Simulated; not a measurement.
# Sc6RhTe2, PBE: a self-consistent calculation at fixed positions

Program: an electronic-structure code (development build), plane waves with its own PAW datasets. The cell matches entry 4344167 of the Crystallography Open Database, at 1.020 times its volume per atom.

## Input

Lengths are in Å, energies in eV and positions fractional. Keys for the starting density, mixing and convergence are left out.

```yaml
crystal:
  lattice:
    - [3.884701, 6.728495, 0.0]
    - [-3.884701, 6.728495, 0.0]
    - [0.0, 0.0, 3.86346]
  atoms:
    - { symbol: Sc, position: [0.242, 0.758, 0.0] }
    - { symbol: Sc, position: [0.758, 0.0, 0.0] }
    - { symbol: Sc, position: [0.0, 0.242, 0.0] }
    - { symbol: Sc, position: [0.6068, 0.3932, 0.5] }
    - { symbol: Sc, position: [0.3932, 0.0, 0.5] }
    - { symbol: Sc, position: [1.0, 0.6068, 0.5] }
    - { symbol: Rh, position: [0.0, 0.0, 0.5] }
    - { symbol: Te, position: [0.3333, 0.3334, 0.0] }
    - { symbol: Te, position: [0.6667, 0.6666, 0.0] }
kpoints:
  mp_grid: { grid: [3, 3, 5], shift: [0.0, 0.0, 0.0] }
magnetization:
  spin_polarized: false
scf:
  occupations: { method: fermi_dirac }
  lower_state_search: "off"
hamiltonian:
  pseudopotentials: { kind: paw }
  xc: pbe
basis:
  ecutwfc: 420
```

## Result

- Free energy: -33184.9350 eV per cell, -3687.2150 eV per atom (its zero depends on the PAW datasets)
- Energy extrapolated to zero smearing: -33184.7512 eV per cell
- Valence electrons: 115
- k-points at the start of the run: 12
- Spin: not polarised

Electrons near each atom are the smooth valence density's integral over a sphere (radii in Å: Sc 1.40, Rh 1.40, Te 1.40). The spheres may overlap, only waves up to 11 Å⁻¹ are summed, and the values aren't ionic charges.

| Atom | Electrons |
|---|---|
| Sc 1 | 9.60 |
| Sc 2 | 9.60 |
| Sc 3 | 9.60 |
| Sc 4 | 9.47 |
| Sc 5 | 9.47 |
| Sc 6 | 9.47 |
| Rh 7 | 16.35 |
| Te 8 | 14.26 |
| Te 9 | 14.26 |

Long-wave Fourier components of the smooth valence density, as its integral over the cell times exp(-iG·r), in electrons:

| h k l | d, Å | Re | Im |
|---|---|---|---|
| 0 1 0 | 6.729 | 6.54 | 0.00 |
| 1 1 0 | 6.729 | 6.56 | 0.00 |
| 1 0 0 | 6.729 | 6.56 | 0.00 |
| 1 2 0 | 3.885 | 18.4 | -2.44 |
| 1 -1 0 | 3.885 | 18.4 | -2.44 |
| 2 1 0 | 3.885 | 18.4 | 2.44 |
| 0 0 1 | 3.864 | 9.73 | 0.00 |
| 0 2 0 | 3.364 | 4.49 | 0.00 |
| 2 2 0 | 3.364 | 4.47 | 0.00 |
| 2 0 0 | 3.364 | 4.47 | 0.00 |
| 0 1 1 | 3.350 | -10.5 | 0.00 |
| 0 1 -1 | 3.350 | -10.5 | 0.00 |
| 1 0 1 | 3.350 | -10.5 | 0.00 |
| 1 0 -1 | 3.350 | -10.5 | 0.00 |

This state isn't known to be the ground state.
